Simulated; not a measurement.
# K2Sc2S4, r2SCAN: a self-consistent calculation at fixed positions

Program: an electronic-structure code (development build), plane waves with its own PAW datasets. The cell is strained, with displaced atoms. It was generated, and needn't be a real material.

## Input

Lengths are in Å, energies in eV and positions fractional. Keys for the starting density, mixing and convergence are left out.

```yaml
crystal:
  lattice:
    - [5.822728, 3.452971, 0.006782]
    - [-1.858252, 3.309804, 0.02778]
    - [-0.061276, -2.180966, 7.231457]
  atoms:
    - { symbol: K, position: [0.001914, 0.000305, 0.996087] }
    - { symbol: K, position: [0.497977, 0.529799, 0.990275] }
    - { symbol: Sc, position: [0.224776, 0.791953, 0.515168] }
    - { symbol: Sc, position: [0.731601, 0.276789, 0.507269] }
    - { symbol: S, position: [0.131125, 0.334511, 0.666238] }
    - { symbol: S, position: [0.626584, 0.821388, 0.686951] }
    - { symbol: S, position: [0.420944, 0.129784, 0.292782] }
    - { symbol: S, position: [0.907545, 0.682463, 0.330588] }
kpoints:
  mp_grid: { grid: [3, 5, 3], shift: [0.5, 0.5, 0.0] }
magnetization:
  spin_polarized: false
scf:
  occupations: { method: fermi_dirac }
  lower_state_search: "off"
hamiltonian:
  pseudopotentials: { kind: paw }
  xc: r2scan
basis:
  ecutwfc: 500
```

## Result

- Free energy: -11004.3566 eV per cell, -1375.5446 eV per atom (its zero depends on the PAW datasets)
- Energy extrapolated to zero smearing: -11004.3566 eV per cell
- Valence electrons: 64
- k-points at the start of the run: 23
- Spin: not polarised

Electrons near each atom are the smooth valence density's integral over a sphere (radii in Å: K 1.40, Sc 1.40, S 1.32). The spheres may overlap, only waves up to 11 Å⁻¹ are summed, and the values aren't ionic charges.

| Atom | Electrons |
|---|---|
| K 1 | 7.84 |
| K 2 | 7.88 |
| Sc 3 | 9.76 |
| Sc 4 | 9.61 |
| S 5 | 5.58 |
| S 6 | 5.49 |
| S 7 | 5.39 |
| S 8 | 5.46 |

Long-wave Fourier components of the smooth valence density, as its integral over the cell times exp(-iG·r), in electrons:

| h k l | d, Å | Re | Im |
|---|---|---|---|
| 0 0 1 | 7.246 | -12.4 | 1.66 |
| 1 0 0 | 6.689 | -0.01 | 0.14 |
| 1 0 -1 | 5.336 | -1.95 | -0.59 |
| 1 0 1 | 4.580 | -1.09 | -0.34 |
| 0 1 0 | 3.684 | 1.52 | 1.76 |
| 0 1 -1 | 3.658 | 0.20 | 1.97 |
| 0 0 2 | 3.623 | 16.5 | -1.79 |
| 1 0 -2 | 3.410 | 3.69 | -0.09 |
| 2 0 0 | 3.345 | 0.74 | -4.52 |
| 1 1 -1 | 3.298 | -1.84 | -1.51 |
| 1 -1 0 | 3.246 | 0.00 | -3.77 |
| 2 0 -1 | 3.229 | 12.0 | 7.76 |
| 1 1 0 | 3.208 | 12.6 | -1.06 |
| 1 -1 1 | 3.127 | 11.8 | 6.80 |

This state isn't known to be the ground state.
